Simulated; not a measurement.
# CsEr, r2SCAN: a self-consistent calculation at fixed positions

Program: an electronic-structure code (development build), plane waves with its own PAW datasets. The cell is a known structure type with other elements put in, then strained and with its atoms displaced. It was generated, and needn't be a real material.

## Input

Lengths are in Å, energies in eV and positions fractional. Keys for the starting density, mixing and convergence are left out.

```yaml
crystal:
  lattice:
    - [4.70715, 0.067749, 0.009338]
    - [0.067749, 4.589096, 0.012362]
    - [0.009338, 0.012362, 4.563388]
  atoms:
    - { symbol: Cs, position: [0.54206, 0.449121, 0.620559] }
    - { symbol: Er, position: [0.033642, 0.014487, 0.953503] }
kpoints:
  mp_grid: { grid: [4, 4, 4], shift: [0.0, 0.0, 0.0] }
magnetization:
  spin_polarized: false
scf:
  occupations: { method: fermi_dirac }
  lower_state_search: standard
hamiltonian:
  pseudopotentials: { kind: paw }
  xc: r2scan
basis:
  ecutwfc: 500
```

## Result

- Free energy: -17780.9524 eV per cell, -8890.4762 eV per atom (its zero depends on the PAW datasets)
- Energy extrapolated to zero smearing: -17780.7315 eV per cell
- Valence electrons: 31
- k-points at the start of the run: 36
- Spin: not polarised

Electrons near each atom are the smooth valence density's integral over a sphere (radii in Å: Cs 1.40, Er 1.40). The spheres may overlap, only waves up to 11 Å⁻¹ are summed, and the values aren't ionic charges.

| Atom | Electrons |
|---|---|
| Cs 1 | 6.71 |
| Er 2 | 19.93 |

Long-wave Fourier components of the smooth valence density, as its integral over the cell times exp(-iG·r), in electrons:

| h k l | d, Å | Re | Im |
|---|---|---|---|
| 1 0 0 | 4.706 | 12.4 | -2.36 |
| 0 1 0 | 4.588 | 12.7 | -3.27 |
| 0 0 1 | 4.563 | 13.2 | 8.72 |
| 1 1 0 | 3.334 | 18.2 | -4.41 |
| 1 0 1 | 3.282 | 17.1 | -1.73 |
| 1 0 -1 | 3.269 | 16.5 | -5.76 |
| 0 1 1 | 3.244 | 18.1 | 1.59 |
| 1 -1 0 | 3.238 | 17.9 | -3.66 |
| 0 1 -1 | 3.227 | 15.7 | -2.69 |
| 1 1 1 | 2.700 | 11.8 | 1.40 |
| 1 1 -1 | 2.683 | 9.61 | -9.29 |
| 1 -1 -1 | 2.642 | 10.1 | -5.75 |
| 1 -1 1 | 2.639 | 12.7 | 4.47 |
| 2 0 0 | 2.353 | 12.6 | -5.82 |

This state isn't known to be the ground state.
